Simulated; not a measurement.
# O6NiMoSr2, a composed functional: a self-consistent calculation at fixed positions

Program: an electronic-structure code (development build), plane waves with its own PAW datasets. The cell matches entry 4031530 of the Crystallography Open Database, at 1.020 times its volume per atom.

## Input

Lengths are in Å, energies in eV and positions fractional. Keys for the starting density, mixing and convergence are left out.

```yaml
crystal:
  lattice:
    - [0.0, 5.58542, 0.0]
    - [5.58542, 0.0, 0.0]
    - [2.79271, 2.79271, -3.973394]
  atoms:
    - { symbol: O, position: [0.2426, 0.2426, 0.5148] }
    - { symbol: O, position: [0.7574, 0.7574, 0.4852] }
    - { symbol: Ni, position: [0.5, 0.5, 0.0] }
    - { symbol: Mo, position: [0.0, 0.0, 0.0] }
    - { symbol: Sr, position: [0.75, 0.25, 0.5] }
    - { symbol: Sr, position: [0.25, 0.75, 0.5] }
    - { symbol: O, position: [0.2187, 0.2689, 0.0] }
    - { symbol: O, position: [0.2689, 0.7813, 0.0] }
    - { symbol: O, position: [0.7813, 0.7311, 0.0] }
    - { symbol: O, position: [0.7311, 0.2187, 0.0] }
kpoints:
  mp_grid: { grid: [4, 4, 5], shift: [0.0, 0.0, 0.0] }
magnetization:
  spin_polarized: false
scf:
  occupations: { method: fermi_dirac }
  lower_state_search: "off"
hamiltonian:
  pseudopotentials: { kind: paw }
  xc: { exchange: r2scan, correlation: pbe }
total_charge: 1
basis:
  ecutwfc: 500
```

## Result

- Free energy: -21351.9925 eV per cell, -2135.1992 eV per atom (its zero depends on the PAW datasets)
- Energy extrapolated to zero smearing: -21351.9390 eV per cell
- Valence electrons: 87
- k-points at the start of the run: 42
- Spin: not polarised

Electrons near each atom are the smooth valence density's integral over a sphere (radii in Å: O 0.95, Ni 1.38, Mo 1.40, Sr 1.40). The spheres may overlap, only waves up to 11 Å⁻¹ are summed, and the values aren't ionic charges.

| Atom | Electrons |
|---|---|
| O 1 | 5.71 |
| O 2 | 5.71 |
| Ni 3 | 17.59 |
| Mo 4 | 13.45 |
| Sr 5 | 7.97 |
| Sr 6 | 7.97 |
| O 7 | 5.71 |
| O 8 | 5.71 |
| O 9 | 5.71 |
| O 10 | 5.71 |

Long-wave Fourier components of the smooth valence density, as its integral over the cell times exp(-iG·r), in electrons:

| h k l | d, Å | Re | Im |
|---|---|---|---|
| 0 1 0 | 4.570 | -3.97 | 0.00 |
| 1 0 0 | 4.570 | -3.97 | 0.00 |
| 0 1 1 | 4.570 | -3.97 | 0.00 |
| 1 0 1 | 4.570 | -3.97 | 0.00 |
| 0 0 1 | 3.973 | 22.3 | 0.00 |
| 1 1 1 | 3.950 | 21.8 | 0.00 |
| 1 -1 0 | 3.950 | 21.8 | 0.00 |
| 1 1 0 | 2.801 | 19.3 | 0.00 |
| 1 -1 1 | 2.801 | 19.3 | 0.00 |
| 1 -1 -1 | 2.801 | 19.3 | 0.00 |
| 1 1 2 | 2.801 | 19.3 | 0.00 |
| 0 2 1 | 2.793 | 20.5 | 0.00 |
| 2 0 1 | 2.793 | 20.5 | 0.00 |
| 0 1 -1 | 2.393 | -6.68 | 0.00 |

This state isn't known to be the ground state.
